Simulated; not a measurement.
# Cr2AlB2, a composed functional: a self-consistent calculation at fixed positions

Program: an electronic-structure code (development build), plane waves with its own PAW datasets. The cell matches entry 4343334 of the Crystallography Open Database, at 1.004 times its volume per atom.

## Input

Lengths are in Å, energies in eV and positions fractional. Keys for the starting density, mixing and convergence are left out.

```yaml
crystal:
  lattice:
    - [2.941223, 0.0, 0.0]
    - [1.470611, -5.533029, 0.0]
    - [0.0, 0.0, -2.971463]
  atoms:
    - { symbol: Cr, position: [0.14686, 0.70628, 0.0] }
    - { symbol: Cr, position: [0.85314, 0.29372, 0.0] }
    - { symbol: Al, position: [0.5, 0.0, 0.5] }
    - { symbol: B, position: [0.29401, 0.41198, 0.5] }
    - { symbol: B, position: [0.70599, 0.58802, 0.5] }
kpoints:
  mp_grid: { grid: [6, 3, 6], shift: [0.0, 0.0, 0.5] }
magnetization:
  spin_polarized: false
scf:
  occupations: { method: fermi_dirac, width: 0.058 }
  lower_state_search: "off"
hamiltonian:
  pseudopotentials: { kind: paw }
  xc: { exchange: r2scan, correlation: pbesol }
basis:
  ecutwfc: 500
```

## Result

- Free energy: -7631.2284 eV per cell, -1526.2457 eV per atom (its zero depends on the PAW datasets)
- Energy extrapolated to zero smearing: -7631.2121 eV per cell
- Valence electrons: 37
- k-points at the start of the run: 30
- Spin: not polarised

Electrons near each atom are the smooth valence density's integral over a sphere (radii in Å: Cr 1.40, Al 1.40, B 1.15). The spheres may overlap, only waves up to 11 Å⁻¹ are summed, and the values aren't ionic charges.

| Atom | Electrons |
|---|---|
| Cr 1 | 14.07 |
| Cr 2 | 14.07 |
| Al 3 | 2.55 |
| B 4 | 3.47 |
| B 5 | 3.47 |

Long-wave Fourier components of the smooth valence density, as its integral over the cell times exp(-iG·r), in electrons:

| h k l | d, Å | Re | Im |
|---|---|---|---|
| 0 1 0 | 5.533 | -8.84 | 0.00 |
| 0 0 1 | 2.971 | 15.5 | 0.00 |
| 1 0 0 | 2.842 | 9.82 | 0.00 |
| 1 1 0 | 2.842 | 9.82 | 0.00 |
| 0 2 0 | 2.767 | -13.7 | 0.00 |
| 0 1 1 | 2.618 | -2.95 | 0.00 |
| 0 1 -1 | 2.618 | -2.95 | 0.00 |
| 1 2 0 | 2.300 | -12.9 | 0.00 |
| 1 -1 0 | 2.300 | -12.9 | 0.00 |
| 1 0 1 | 2.054 | 8.31 | 0.00 |
| 1 0 -1 | 2.054 | 8.31 | 0.00 |
| 1 1 1 | 2.054 | 8.31 | 0.00 |
| 1 1 -1 | 2.054 | 8.31 | 0.00 |
| 0 2 1 | 2.025 | -11.6 | 0.00 |

This state isn't known to be the ground state.
